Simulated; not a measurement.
# Sr2Ag2As2, r2SCAN: a self-consistent calculation at fixed positions

Program: an electronic-structure code (development build), plane waves with its own PAW datasets. The cell is strained, with displaced atoms. It was generated, and needn't be a real material.

## Input

Lengths are in Å, energies in eV and positions fractional. Keys for the starting density, mixing and convergence are left out.

```yaml
crystal:
  lattice:
    - [4.536233, -0.002484, -0.004512]
    - [-2.270268, 3.949885, -0.002967]
    - [-0.00826, -0.011039, 8.343202]
  atoms:
    - { symbol: Sr, position: [0.974677, 0.043246, 0.981382] }
    - { symbol: Sr, position: [0.0868, 0.071982, 0.499831] }
    - { symbol: Ag, position: [0.316739, 0.625604, 0.727828] }
    - { symbol: Ag, position: [0.652459, 0.262076, 0.226551] }
    - { symbol: As, position: [0.342998, 0.679987, 0.250542] }
    - { symbol: As, position: [0.65173, 0.337558, 0.727144] }
kpoints:
  mp_grid: { grid: [5, 5, 2], shift: [0.5, 0.0, 0.5] }
magnetization:
  spin_polarized: false
scf:
  occupations: { method: fermi_dirac, width: 0.0353 }
  lower_state_search: "off"
hamiltonian:
  pseudopotentials: { kind: paw }
  xc: r2scan
basis:
  ecutwfc: 500
```

## Result

- Free energy: -32051.8302 eV per cell, -5341.9717 eV per atom (its zero depends on the PAW datasets)
- Energy extrapolated to zero smearing: -32051.8302 eV per cell
- Valence electrons: 88
- k-points at the start of the run: 25
- Spin: not polarised

Electrons near each atom are the smooth valence density's integral over a sphere (radii in Å: Sr 1.40, Ag 1.40, As 1.40). The spheres may overlap, only waves up to 11 Å⁻¹ are summed, and the values aren't ionic charges.

| Atom | Electrons |
|---|---|
| Sr 1 | 8.01 |
| Sr 2 | 8.06 |
| Ag 3 | 18.23 |
| Ag 4 | 18.24 |
| As 5 | 14.22 |
| As 6 | 14.23 |

Long-wave Fourier components of the smooth valence density, as the integral over the cell of the density times exp(-iG·r), in electrons:

| h k l | d, Å | Re | Im |
|---|---|---|---|
| 0 0 1 | 8.343 | -2.01 | 0.85 |
| 0 0 2 | 4.172 | -40.4 | -10.5 |
| 0 1 0 | 3.949 | -11.6 | -7.96 |
| 1 -1 0 | 3.935 | -16.1 | 5.59 |
| 1 0 0 | 3.932 | -16.8 | -3.82 |
| 0 1 -1 | 3.573 | 6.34 | 8.04 |
| 0 1 1 | 3.565 | -1.55 | -10.4 |
| 1 0 -1 | 3.561 | -4.35 | 3.24 |
| 1 -1 -1 | 3.560 | 1.50 | -6.65 |
| 1 -1 1 | 3.559 | -3.05 | 8.88 |
| 1 0 1 | 3.552 | 6.83 | 8.66 |
| 0 1 -2 | 2.872 | 29.6 | -5.57 |
| 1 0 -2 | 2.865 | 28.2 | -5.91 |
| 0 1 2 | 2.864 | 22.9 | 4.47 |

This state isn't known to be the ground state.
